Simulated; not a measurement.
# Si4Sc8, LDA: a self-consistent calculation at fixed positions

Program: an electronic-structure code (development build), plane waves with its own PAW datasets. The cell is a known structure type with other elements put in, at an estimated volume. It was generated, and needn't be a real material.

## Input

Lengths are in Å, energies in eV and positions fractional. Keys for the starting density, mixing and convergence are left out.

```yaml
crystal:
  lattice:
    - [5.325295, 0.0, 0.0]
    - [0.0, 6.776114, 0.0]
    - [0.0, 0.0, 5.859511]
  atoms:
    - { symbol: Si, position: [0.0, 0.375, 0.25] }
    - { symbol: Si, position: [0.5, 0.125, 0.75] }
    - { symbol: Si, position: [0.0, 0.625, 0.75] }
    - { symbol: Si, position: [0.5, 0.875, 0.25] }
    - { symbol: Sc, position: [0.245, 0.125, 0.083] }
    - { symbol: Sc, position: [0.255, 0.375, 0.583] }
    - { symbol: Sc, position: [0.745, 0.375, 0.917] }
    - { symbol: Sc, position: [0.755, 0.125, 0.417] }
    - { symbol: Sc, position: [0.755, 0.875, 0.917] }
    - { symbol: Sc, position: [0.745, 0.625, 0.417] }
    - { symbol: Sc, position: [0.255, 0.625, 0.083] }
    - { symbol: Sc, position: [0.245, 0.875, 0.583] }
kpoints:
  mp_grid: { grid: [4, 3, 3], shift: [0.0, 0.5, 0.0] }
magnetization:
  spin_polarized: false
scf:
  occupations: { method: fermi_dirac }
  lower_state_search: "off"
hamiltonian:
  pseudopotentials: { kind: paw }
  xc: lda
basis:
  ecutwfc: 420
```

## Result

- Free energy: -19144.9380 eV per cell, -1595.4115 eV per atom (its zero depends on the PAW datasets)
- Energy extrapolated to zero smearing: -19144.7386 eV per cell
- Valence electrons: 104
- k-points at the start of the run: 12
- Spin: not polarised

Electrons near each atom are the smooth valence density's integral over a sphere (radii in Å: Si 1.40, Sc 1.40). The spheres may overlap, only waves up to 11 Å⁻¹ are summed, and the values aren't ionic charges.

| Atom | Electrons |
|---|---|
| Si 1 | 4.16 |
| Si 2 | 4.16 |
| Si 3 | 4.16 |
| Si 4 | 4.16 |
| Sc 5 | 10.00 |
| Sc 6 | 10.00 |
| Sc 7 | 10.00 |
| Sc 8 | 10.00 |
| Sc 9 | 10.00 |
| Sc 10 | 10.00 |
| Sc 11 | 10.00 |
| Sc 12 | 10.00 |

Long-wave Fourier components of the smooth valence density, as its integral over the cell times exp(-iG·r), in electrons:

| h k l | d, Å | Re | Im |
|---|---|---|---|
| 1 1 0 | 4.187 | -5.12 | 0.00 |
| 1 -1 0 | 4.187 | -5.12 | 0.00 |
| 1 1 1 | 3.407 | -5.32 | 0.00 |
| 1 1 -1 | 3.407 | 5.32 | 0.00 |
| 1 -1 1 | 3.407 | 5.32 | 0.00 |
| 1 -1 -1 | 3.407 | -5.32 | 0.00 |
| 0 2 0 | 3.388 | -0.21 | 0.00 |
| 0 2 1 | 2.933 | -20.4 | 0.00 |
| 0 2 -1 | 2.933 | 20.4 | 0.00 |
| 0 0 2 | 2.930 | 20.5 | 0.00 |
| 2 0 0 | 2.663 | -42.6 | 0.00 |
| 1 2 1 | 2.569 | -38.1 | 0.00 |
| 1 2 -1 | 2.569 | -38.1 | 0.00 |
| 1 -2 1 | 2.569 | 38.1 | 0.00 |

This state isn't known to be the ground state.
